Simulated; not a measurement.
# F2MnBa, a composed functional: a self-consistent calculation at fixed positions

Program: an electronic-structure code (development build), plane waves with its own PAW datasets. The system is an isolated atom, molecule or cluster in a periodic box.

## Input

Lengths are in Å, energies in eV and positions fractional. Keys for the starting density, mixing and convergence are left out.

```yaml
crystal:
  lattice:
    - [14.665886, 0.0, 0.0]
    - [0.0, 14.279701, 0.0]
    - [0.0, 0.0, 12.435877]
  atoms:
    - { symbol: F, position: [0.379235453, 0.536825149, 0.502289519] }
    - { symbol: Mn, position: [0.477412016, 0.610508382, 0.447240204], spin: 4.5 }
    - { symbol: F, position: [0.579129482, 0.562700276, 0.552759796] }
    - { symbol: Ba, position: [0.620764547, 0.389491618, 0.536095324] }
kpoints:
  mp_grid: { grid: [1, 1, 1], shift: [0.0, 0.0, 0.0] }
magnetization:
  spin_polarized: true
scf:
  occupations: { method: fermi_dirac }
hamiltonian:
  pseudopotentials: { kind: paw }
  xc: { exchange: r2scan, correlation: pbe }
basis:
  ecutwfc: 500
```

## Result

- Free energy: -11486.2855 eV per cell, -2871.5714 eV per atom (its zero depends on the PAW datasets)
- Energy extrapolated to zero smearing: -11486.2846 eV per cell
- Valence electrons: 39
- k-points at the start of the run: 1
- Spin: collinear
- Total spin moment of the cell: about 5.0 μB

Electrons near each atom are the smooth valence density's integral over a sphere (radii in Å: F 0.96, Mn 1.40, Ba 1.40). The spheres may overlap, only waves up to 11 Å⁻¹ are summed, and the values aren't ionic charges. The spin moments are the program's own, from other spheres that don't overlap.

| Atom | Electrons | Spin moment, μB |
|---|---|---|
| F 1 | 6.73 | 0.09 |
| Mn 2 | 13.93 | 3.98 |
| F 3 | 6.73 | 0.05 |
| Ba 4 | 7.28 | -0.06 |

Long-wave Fourier components of the smooth valence density, as its integral over the cell times exp(-iG·r), in electrons:

| h k l | d, Å | Re | Im |
|---|---|---|---|
| 1 0 0 | 14.666 | -32.5 | 2.58 |
| 0 1 0 | 14.280 | -31.8 | 8.11 |
| 0 0 1 | 12.436 | -36.1 | -0.40 |
| 1 1 0 | 10.231 | 31.3 | -10.0 |
| 1 -1 0 | 10.231 | 21.6 | 7.52 |
| 1 0 1 | 9.485 | 27.1 | -0.66 |
| 1 0 -1 | 9.485 | 33.1 | -3.16 |
| 0 1 1 | 9.378 | 32.9 | -7.77 |
| 0 1 -1 | 9.378 | 26.2 | -7.63 |
| 1 1 1 | 7.901 | -29.6 | 8.42 |
| 1 1 -1 | 7.901 | -28.4 | 9.54 |
| 1 -1 1 | 7.901 | -14.9 | -8.05 |
| 1 -1 -1 | 7.901 | -25.5 | -6.81 |
| 2 0 0 | 7.333 | 17.7 | -2.89 |

This state isn't known to be the ground state.
